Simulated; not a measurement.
# Cu3VSe3, PBEsol with spin-orbit coupling: a self-consistent calculation at fixed positions

Program: an electronic-structure code (development build), plane waves with its own PAW datasets. The cell is a crystal's, with a point defect. It was generated, and needn't be a real material.

## Input

Lengths are in Å, energies in eV and positions fractional. Keys for the starting density, mixing and convergence are left out.

```yaml
crystal:
  lattice:
    - [5.51923, -0.042352, 0.077677]
    - [-0.042352, 5.539163, 0.116158]
    - [0.077677, 0.116158, 5.424723]
  atoms:
    - { symbol: Cu, position: [0.989621, 0.496547, 0.508023] }
    - { symbol: Cu, position: [0.490412, 0.0126, 0.519428] }
    - { symbol: Cu, position: [0.497943, 0.490194, 0.013425] }
    - { symbol: V, position: [0.511251, 0.517925, 0.51754] }
    - { symbol: Se, position: [0.262234, 0.748412, 0.732587] }
    - { symbol: Se, position: [0.730174, 0.770309, 0.264162] }
    - { symbol: Se, position: [0.729819, 0.261513, 0.755336] }
kpoints:
  mp_grid: { grid: [3, 3, 4], shift: [0.0, 0.5, 0.0] }
magnetization:
  noncollinear: true
  spin_orbit: true
scf:
  occupations: { method: fermi_dirac }
hamiltonian:
  pseudopotentials: { kind: paw_fr }
  xc: pbesol
total_charge: 1
basis:
  ecutwfc: 420
```

## Result

- Free energy: -38932.9036 eV per cell, -5561.8434 eV per atom (its zero depends on the PAW datasets)
- Energy extrapolated to zero smearing: -38932.8335 eV per cell
- Valence electrons: 117
- k-points at the start of the run: 19
- Spin: spinor wavefunctions, with every site's spin moment under 0.01 μB

Electrons near each atom are the smooth valence density's integral over a sphere (radii in Å: Cu 1.40, V 1.40, Se 1.40). The spheres may overlap, only waves up to 11 Å⁻¹ are summed, and the values aren't ionic charges.

| Atom | Electrons |
|---|---|
| Cu 1 | 18.50 |
| Cu 2 | 18.72 |
| Cu 3 | 18.48 |
| V 4 | 12.60 |
| Se 5 | 15.26 |
| Se 6 | 15.12 |
| Se 7 | 15.21 |

Long-wave Fourier components of the smooth valence density, as its integral over the cell times exp(-iG·r), in electrons:

| h k l | d, Å | Re | Im |
|---|---|---|---|
| 0 1 0 | 5.535 | -27.8 | 12.4 |
| 1 0 0 | 5.517 | -33.0 | 14.5 |
| 0 0 1 | 5.419 | -30.5 | 16.7 |
| 0 1 1 | 3.958 | 6.15 | -4.68 |
| 1 -1 0 | 3.939 | -18.7 | -1.59 |
| 1 0 1 | 3.923 | 6.21 | -2.25 |
| 1 1 0 | 3.876 | 6.07 | -1.92 |
| 1 0 -1 | 3.812 | -18.3 | 1.51 |
| 0 1 -1 | 3.792 | -18.5 | -2.14 |
| 1 1 1 | 3.230 | 36.7 | 34.8 |
| 1 -1 -1 | 3.201 | 31.5 | 37.1 |
| 1 -1 1 | 3.172 | 39.8 | -34.6 |
| 1 1 -1 | 3.080 | 35.2 | -26.3 |
| 0 2 0 | 2.767 | 18.8 | 2.07 |

A later search on this cell and these settings reached a state 11 meV per atom lower, so the state above isn't the ground state.
